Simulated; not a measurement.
# O4C4H2Li2, a composed functional: a self-consistent calculation at fixed positions

Program: an electronic-structure code (development build), plane waves with its own PAW datasets. The cell is disordered. It was generated, and needn't be a real material.

## Input

Lengths are in Å, energies in eV and positions fractional. Keys for the starting density, mixing and convergence are left out.

```yaml
crystal:
  lattice:
    - [5.728202, 0.064753, 0.651214]
    - [0.228558, 4.81475, -0.876493]
    - [0.627674, -0.020504, 4.747845]
  atoms:
    - { symbol: O, position: [0.85219, 0.773799, 0.584715] }
    - { symbol: O, position: [0.46731, 0.761549, 0.40053] }
    - { symbol: O, position: [0.172436, 0.37309, 0.046668] }
    - { symbol: O, position: [0.063671, 0.403602, 0.474681] }
    - { symbol: C, position: [0.085824, 0.97664, 0.294199] }
    - { symbol: C, position: [0.78206, 0.484866, 0.020691] }
    - { symbol: C, position: [0.236471, 0.635996, 0.752984] }
    - { symbol: C, position: [0.197772, 0.056062, 0.693237] }
    - { symbol: H, position: [0.831321, 0.927432, 0.144332] }
    - { symbol: H, position: [0.871535, 0.12094, 0.755851] }
    - { symbol: Li, position: [0.510163, 0.01647, 0.991784] }
    - { symbol: Li, position: [0.634769, 0.334551, 0.518483] }
kpoints:
  mp_grid: { grid: [3, 4, 4], shift: [0.0, 0.0, 0.0] }
magnetization:
  spin_polarized: false
scf:
  occupations: { method: fermi_dirac }
  lower_state_search: "off"
hamiltonian:
  pseudopotentials: { kind: paw }
  xc: { exchange: { rpbe: 0.31, b88: 0.69 }, correlation: lyp }
basis:
  ecutwfc: 420
```

## Result

- Free energy: -3696.3052 eV per cell, -308.0254 eV per atom (its zero depends on the PAW datasets)
- Energy extrapolated to zero smearing: -3696.2042 eV per cell
- Valence electrons: 48
- k-points at the start of the run: 26
- Spin: not polarised

Electrons near each atom are the smooth valence density's integral over a sphere (radii in Å: O 0.95, C 1.06, H 0.66, Li 1.40). The spheres may overlap, only waves up to 11 Å⁻¹ are summed, and the values aren't ionic charges.

| Atom | Electrons |
|---|---|
| O 1 | 5.29 |
| O 2 | 5.32 |
| O 3 | 5.29 |
| O 4 | 5.28 |
| C 5 | 3.01 |
| C 6 | 2.95 |
| C 7 | 3.00 |
| C 8 | 3.07 |
| H 9 | 0.50 |
| H 10 | 0.49 |
| Li 11 | 2.44 |
| Li 12 | 2.40 |

Long-wave Fourier components of the smooth valence density, as its integral over the cell times exp(-iG·r), in electrons:

| h k l | d, Å | Re | Im |
|---|---|---|---|
| 1 0 0 | 5.574 | 7.41 | -5.23 |
| 0 1 0 | 4.806 | -3.62 | 3.01 |
| 0 0 1 | 4.562 | -7.22 | 0.22 |
| 1 0 1 | 4.070 | -1.96 | -0.30 |
| 1 1 0 | 3.800 | -7.59 | -4.05 |
| 0 1 -1 | 3.676 | -0.12 | -7.30 |
| 1 -1 0 | 3.499 | 0.67 | 5.59 |
| 1 -1 1 | 3.288 | 2.67 | -0.56 |
| 1 0 -1 | 3.160 | -0.82 | -3.83 |
| 0 1 1 | 3.033 | -1.18 | -6.05 |
| 1 1 1 | 2.952 | -5.73 | 2.40 |
| 1 1 -1 | 2.889 | 2.33 | 2.02 |
| 2 0 0 | 2.787 | -0.23 | -3.92 |
| 2 0 1 | 2.701 | -9.18 | -7.67 |

This state isn't known to be the ground state.
